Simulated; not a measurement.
# TiZr7O16, PBE +U: a self-consistent calculation at fixed positions

Program: an electronic-structure code (development build), plane waves with its own PAW datasets. The cell is a crystal's, with a point defect. It was generated, and needn't be a real material.

## Input

Lengths are in Å, energies in eV and positions fractional. Keys for the starting density, mixing and convergence are left out.

```yaml
crystal:
  lattice:
    - [0.0, 5.15719972, 5.15719972]
    - [5.15719972, 0.0, 5.15719972]
    - [5.15719972, 5.15719972, 0.0]
  atoms:
    - { symbol: Ti, position: [0.0, 0.0, 0.0], spin: 2.0 }
    - { symbol: Zr, position: [0.0, 0.0, 0.5] }
    - { symbol: Zr, position: [0.0, 0.5, 0.0] }
    - { symbol: Zr, position: [0.0, 0.5, 0.5] }
    - { symbol: Zr, position: [0.5, 0.0, 0.0] }
    - { symbol: Zr, position: [0.5, 0.0, 0.5] }
    - { symbol: Zr, position: [0.5, 0.5, 0.0] }
    - { symbol: Zr, position: [0.5, 0.5, 0.5] }
    - { symbol: O, position: [0.125, 0.125, 0.125] }
    - { symbol: O, position: [0.125, 0.125, 0.625] }
    - { symbol: O, position: [0.125, 0.625, 0.125] }
    - { symbol: O, position: [0.125, 0.625, 0.625] }
    - { symbol: O, position: [0.625, 0.125, 0.125] }
    - { symbol: O, position: [0.625, 0.125, 0.625] }
    - { symbol: O, position: [0.625, 0.625, 0.125] }
    - { symbol: O, position: [0.625, 0.625, 0.625] }
    - { symbol: O, position: [0.375, 0.375, 0.375] }
    - { symbol: O, position: [0.375, 0.375, 0.875] }
    - { symbol: O, position: [0.375, 0.875, 0.375] }
    - { symbol: O, position: [0.375, 0.875, 0.875] }
    - { symbol: O, position: [0.875, 0.375, 0.375] }
    - { symbol: O, position: [0.875, 0.375, 0.875] }
    - { symbol: O, position: [0.875, 0.875, 0.375] }
    - { symbol: O, position: [0.875, 0.875, 0.875] }
kpoints:
  mp_grid: { grid: [3, 3, 3], shift: [0.0, 0.0, 0.0] }
magnetization:
  spin_polarized: true
scf:
  occupations: { method: fermi_dirac, width: 0.0471 }
hamiltonian:
  pseudopotentials: { kind: paw }
  xc: pbe
  hubbard:
    projectors: all-electron-ortho-atomic
    sites: [{ species: Ti, l: d, u_eff: 2.27 }]
basis:
  ecutwfc: 420
total_charge: -2
```

## Result

- Free energy: -40874.8815 eV per cell, -1703.1201 eV per atom (its zero depends on the PAW datasets)
- Energy extrapolated to zero smearing: -40874.8706 eV per cell
- Valence electrons: 194
- k-points at the start of the run: 14 (the crystal's symmetry wasn't imposed)
- Spin: collinear
- Total spin moment of the cell: about 2.0 μB

Electrons near each atom are the smooth valence density's integral over a sphere (radii in Å: Ti 1.40, Zr 1.40, O 0.95). The spheres may overlap, only waves up to 11 Å⁻¹ are summed, and the values aren't ionic charges. The spin moments are the program's own, from other spheres that don't overlap.

| Atom | Electrons | Spin moment, μB |
|---|---|---|
| Ti 1 | 11.05 | 1.26 |
| Zr 2 | 10.14 | 0.01 |
| Zr 3 | 10.14 | 0.01 |
| Zr 4 | 10.14 | 0.01 |
| Zr 5 | 10.14 | 0.01 |
| Zr 6 | 10.14 | 0.01 |
| Zr 7 | 10.14 | 0.01 |
| Zr 8 | 10.16 | 0.03 |
| O 9 | 5.76 | 0.00 |
| O 10 | 5.76 | 0.00 |
| O 11 | 5.76 | 0.00 |
| O 12 | 5.79 | 0.00 |
| O 13 | 5.76 | 0.00 |
| O 14 | 5.79 | 0.00 |
| O 15 | 5.79 | 0.00 |
| O 16 | 5.79 | 0.00 |
| O 17 | 5.79 | 0.00 |
| O 18 | 5.79 | 0.00 |
| O 19 | 5.79 | 0.00 |
| O 20 | 5.76 | 0.00 |
| O 21 | 5.79 | 0.00 |
| O 22 | 5.76 | 0.00 |
| O 23 | 5.76 | 0.00 |
| O 24 | 5.76 | 0.00 |

Eigenvalues of the Hubbard occupation matrices (spin up; spin down):

- Ti 1 3d: 0.14 0.14 0.14 0.87 0.88; 0.04 0.04 0.12 0.12 0.12

Long-wave Fourier components of the smooth valence density, as its integral over the cell times exp(-iG·r), in electrons:

| h k l | d, Å | Re | Im |
|---|---|---|---|
| 0 0 1 | 5.955 | 0.81 | 0.00 |
| 0 1 0 | 5.955 | 0.81 | 0.00 |
| 1 0 0 | 5.955 | 0.81 | 0.00 |
| 1 1 1 | 5.955 | 0.81 | 0.00 |
| 0 1 1 | 5.157 | 0.89 | 0.00 |
| 1 0 1 | 5.157 | 0.89 | 0.00 |
| 1 1 0 | 5.157 | 0.89 | 0.00 |
| 0 1 -1 | 3.647 | 1.33 | 0.00 |
| 1 0 -1 | 3.647 | 1.33 | 0.00 |
| 1 1 2 | 3.647 | 1.33 | 0.00 |
| 1 -1 0 | 3.647 | 1.33 | 0.00 |
| 1 2 1 | 3.647 | 1.33 | 0.00 |
| 2 1 1 | 3.647 | 1.33 | 0.00 |
| 0 1 2 | 3.110 | 1.42 | 0.00 |

This state isn't known to be the ground state.
